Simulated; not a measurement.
# NdRbO2, PBE0: a self-consistent calculation at fixed positions

Program: an electronic-structure code (development build), plane waves with its own PAW datasets. The cell matches entry 1534329 of the Crystallography Open Database, at 1.041 times its volume per atom.

## Input

Lengths are in Å, energies in eV and positions fractional. Keys for the starting density, mixing and convergence are left out.

```yaml
crystal:
  lattice:
    - [1.843763, 3.193491, 0.0]
    - [-1.843763, 3.193491, 0.0]
    - [0.0, -2.128994, 6.615522]
  atoms:
    - { symbol: Nd, position: [0.5, 0.5, 0.5], spin: 3.0 }
    - { symbol: Rb, position: [0.0, 0.0, 0.0] }
    - { symbol: O, position: [0.22, 0.22, 0.66] }
    - { symbol: O, position: [0.78, 0.78, 0.34] }
kpoints:
  mp_grid: { grid: [3, 3, 2], shift: [0, 0, 0] }
magnetization:
  spin_polarized: true
scf:
  occupations: { method: fermi_dirac, width: 0.0436 }
hamiltonian:
  pseudopotentials: { kind: paw }
  xc: pbe0
basis:
  ecutwfc: 420
```

## Result

The hybrid ran on the mesh above. Its free energy and density were then corrected to a 6×6×3 mesh, by adding the change that a PBE run showed between the two meshes.

- Free energy: -11742.2868 eV per cell, -2935.5717 eV per atom (its zero depends on the PAW datasets)
- Valence electrons: 35
- Spin: collinear
- Total spin moment of the cell: about 3.0 μB

Electrons near each atom are the smooth valence density's integral over a sphere (radii in Å: Nd 1.40, Rb 1.40, O 0.95). The spheres may overlap, only waves up to 11 Å⁻¹ are summed, and the values aren't ionic charges. The spin moments are the program's own, from other spheres that don't overlap.

| Atom | Electrons | Spin moment, μB |
|---|---|---|
| Nd 1 | 11.55 | 2.90 |
| Rb 2 | 7.48 | 0.00 |
| O 3 | 5.68 | -0.02 |
| O 4 | 5.68 | -0.02 |

Long-wave Fourier components of the smooth valence density, as its integral over the cell times exp(-iG·r), in electrons:

| h k l | d, Å | Re | Im |
|---|---|---|---|
| 0 0 1 | 6.615 | -10.5 | 0.00 |
| 0 0 2 | 3.308 | 7.75 | 0.00 |
| 0 1 0 | 3.153 | -0.69 | 0.00 |
| 1 0 0 | 3.153 | -0.69 | 0.00 |
| 1 1 -1 | 3.153 | -0.69 | 0.00 |
| 0 1 -1 | 3.040 | 2.20 | 0.00 |
| 1 0 -1 | 3.040 | 2.20 | 0.00 |
| 1 1 0 | 3.040 | 2.20 | 0.00 |
| 0 1 1 | 2.685 | 15.5 | 0.00 |
| 1 0 1 | 2.685 | 15.5 | 0.00 |
| 1 1 -2 | 2.685 | 15.5 | 0.00 |
| 0 1 -2 | 2.488 | 4.41 | 0.00 |
| 1 0 -2 | 2.488 | 4.41 | 0.00 |
| 1 1 1 | 2.488 | 4.41 | 0.00 |

This state isn't known to be the ground state. A hybrid can settle in a wrong state on a partly filled d or f shell, so these values are doubtful.
